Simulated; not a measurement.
# NiCa2N2, PBE: a self-consistent calculation at fixed positions

Program: an electronic-structure code (development build), plane waves with its own PAW datasets. The cell is disordered. It was generated, and needn't be a real material.

## Input

Lengths are in Å, energies in eV and positions fractional. Keys for the starting density, mixing and convergence are left out.

```yaml
crystal:
  lattice:
    - [4.720199, -0.340805, 0.082513]
    - [-0.323426, 4.751874, -0.088335]
    - [0.449622, -0.215756, 3.919704]
  atoms:
    - { symbol: Ni, position: [0.702404, 0.483098, 0.263427] }
    - { symbol: Ca, position: [0.835954, 0.027717, 0.711623] }
    - { symbol: Ca, position: [0.260395, 0.778704, 0.122687] }
    - { symbol: "N", position: [0.975663, 0.542564, 0.668888] }
    - { symbol: "N", position: [0.083429, 0.267858, 0.19663] }
kpoints:
  mp_grid: { grid: [4, 4, 5], shift: [0.5, 0.5, 0.0] }
magnetization:
  spin_polarized: false
scf:
  occupations: { method: fermi_dirac }
  lower_state_search: "off"
hamiltonian:
  pseudopotentials: { kind: paw }
  xc: pbe
basis:
  ecutwfc: 420
```

## Result

- Free energy: -10239.0762 eV per cell, -2047.8152 eV per atom (its zero depends on the PAW datasets)
- Energy extrapolated to zero smearing: -10239.0065 eV per cell
- Valence electrons: 48
- k-points at the start of the run: 40
- Spin: not polarised

Electrons near each atom are the smooth valence density's integral over a sphere (radii in Å: Ni 1.38, Ca 1.40, N 1.02). The spheres may overlap, only waves up to 11 Å⁻¹ are summed, and the values aren't ionic charges.

| Atom | Electrons |
|---|---|
| Ni 1 | 17.35 |
| Ca 2 | 8.61 |
| Ca 3 | 8.57 |
| N 4 | 4.51 |
| N 5 | 4.53 |

Long-wave Fourier components of the smooth valence density, as its integral over the cell times exp(-iG·r), in electrons:

| h k l | d, Å | Re | Im |
|---|---|---|---|
| 0 1 0 | 4.707 | -11.8 | 1.23 |
| 1 0 0 | 4.650 | 6.86 | 12.6 |
| 0 0 1 | 3.908 | 1.34 | -13.5 |
| 1 -1 0 | 3.548 | -2.98 | -7.05 |
| 1 0 1 | 3.195 | 0.79 | 0.10 |
| 1 1 0 | 3.111 | 9.37 | -12.1 |
| 0 1 -1 | 3.104 | 2.53 | -13.0 |
| 0 1 1 | 2.918 | 1.38 | 17.9 |
| 1 -1 1 | 2.836 | -17.0 | 0.31 |
| 1 0 -1 | 2.823 | -3.57 | -13.7 |
| 1 1 1 | 2.486 | -15.0 | -7.46 |
| 1 -1 -1 | 2.458 | 10.8 | 1.74 |
| 1 1 -1 | 2.385 | 20.1 | 4.09 |
| 0 2 0 | 2.354 | 11.1 | 1.70 |

This state isn't known to be the ground state.
